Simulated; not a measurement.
# La2Al8Co2, r2SCAN: a self-consistent calculation at fixed positions

Program: an electronic-structure code (development build), plane waves with its own PAW datasets. The cell matches entry 1529171 of the Crystallography Open Database, at 0.974 times its volume per atom.

## Input

Lengths are in Å, energies in eV and positions fractional. Keys for the starting density, mixing and convergence are left out.

```yaml
crystal:
  lattice:
    - [7.632277, 0.0, 0.0]
    - [0.0, 4.045572, 0.0]
    - [0.0, 0.0, 6.960327]
  atoms:
    - { symbol: La, position: [0.25, 0.0, 0.388] }
    - { symbol: La, position: [0.75, 0.0, 0.612] }
    - { symbol: Al, position: [0.0, 0.0, 0.0] }
    - { symbol: Al, position: [0.5, 0.0, 0.0] }
    - { symbol: Al, position: [0.25, 0.5, 0.022] }
    - { symbol: Al, position: [0.75, 0.5, 0.978] }
    - { symbol: Co, position: [0.25, 0.0, 0.813] }
    - { symbol: Co, position: [0.75, 0.0, 0.187] }
    - { symbol: Al, position: [0.061, 0.5, 0.708] }
    - { symbol: Al, position: [0.439, 0.5, 0.708] }
    - { symbol: Al, position: [0.561, 0.5, 0.292] }
    - { symbol: Al, position: [0.939, 0.5, 0.292] }
kpoints:
  mp_grid: { grid: [3, 5, 3], shift: [0.5, 0.5, 0.0] }
magnetization:
  spin_polarized: false
scf:
  occupations: { method: fermi_dirac }
  lower_state_search: "off"
hamiltonian:
  pseudopotentials: { kind: paw }
  xc: r2scan
basis:
  ecutwfc: 500
```

## Result

- Free energy: -27121.6458 eV per cell, -2260.1371 eV per atom (its zero depends on the PAW datasets)
- Energy extrapolated to zero smearing: -27121.6047 eV per cell
- Valence electrons: 80
- k-points at the start of the run: 12
- Spin: not polarised

Electrons near each atom are the smooth valence density's integral over a sphere (radii in Å: La 1.40, Al 1.40, Co 1.39). The spheres may overlap, only waves up to 11 Å⁻¹ are summed, and the values aren't ionic charges.

| Atom | Electrons |
|---|---|
| La 1 | 8.26 |
| La 2 | 8.26 |
| Al 3 | 2.39 |
| Al 4 | 2.39 |
| Al 5 | 2.33 |
| Al 6 | 2.33 |
| Co 7 | 17.10 |
| Co 8 | 17.10 |
| Al 9 | 2.17 |
| Al 10 | 2.17 |
| Al 11 | 2.17 |
| Al 12 | 2.17 |

Long-wave Fourier components of the smooth valence density, as its integral over the cell times exp(-iG·r), in electrons:

| h k l | d, Å | Re | Im |
|---|---|---|---|
| 0 0 1 | 6.960 | 5.45 | 0.00 |
| 1 0 1 | 5.143 | 20.6 | 0.00 |
| 1 0 -1 | 5.143 | -20.6 | 0.00 |
| 0 1 0 | 4.046 | 35.8 | 0.00 |
| 2 0 0 | 3.816 | -36.4 | 0.00 |
| 0 1 1 | 3.498 | 3.80 | 0.00 |
| 0 1 -1 | 3.498 | 3.80 | 0.00 |
| 0 0 2 | 3.480 | -17.2 | 0.00 |
| 2 0 1 | 3.346 | -3.72 | 0.00 |
| 2 0 -1 | 3.346 | -3.72 | 0.00 |
| 1 1 1 | 3.180 | 17.8 | 0.00 |
| 1 1 -1 | 3.180 | -17.8 | 0.00 |
| 1 -1 1 | 3.180 | 17.8 | 0.00 |
| 1 -1 -1 | 3.180 | -17.8 | 0.00 |

This state isn't known to be the ground state.
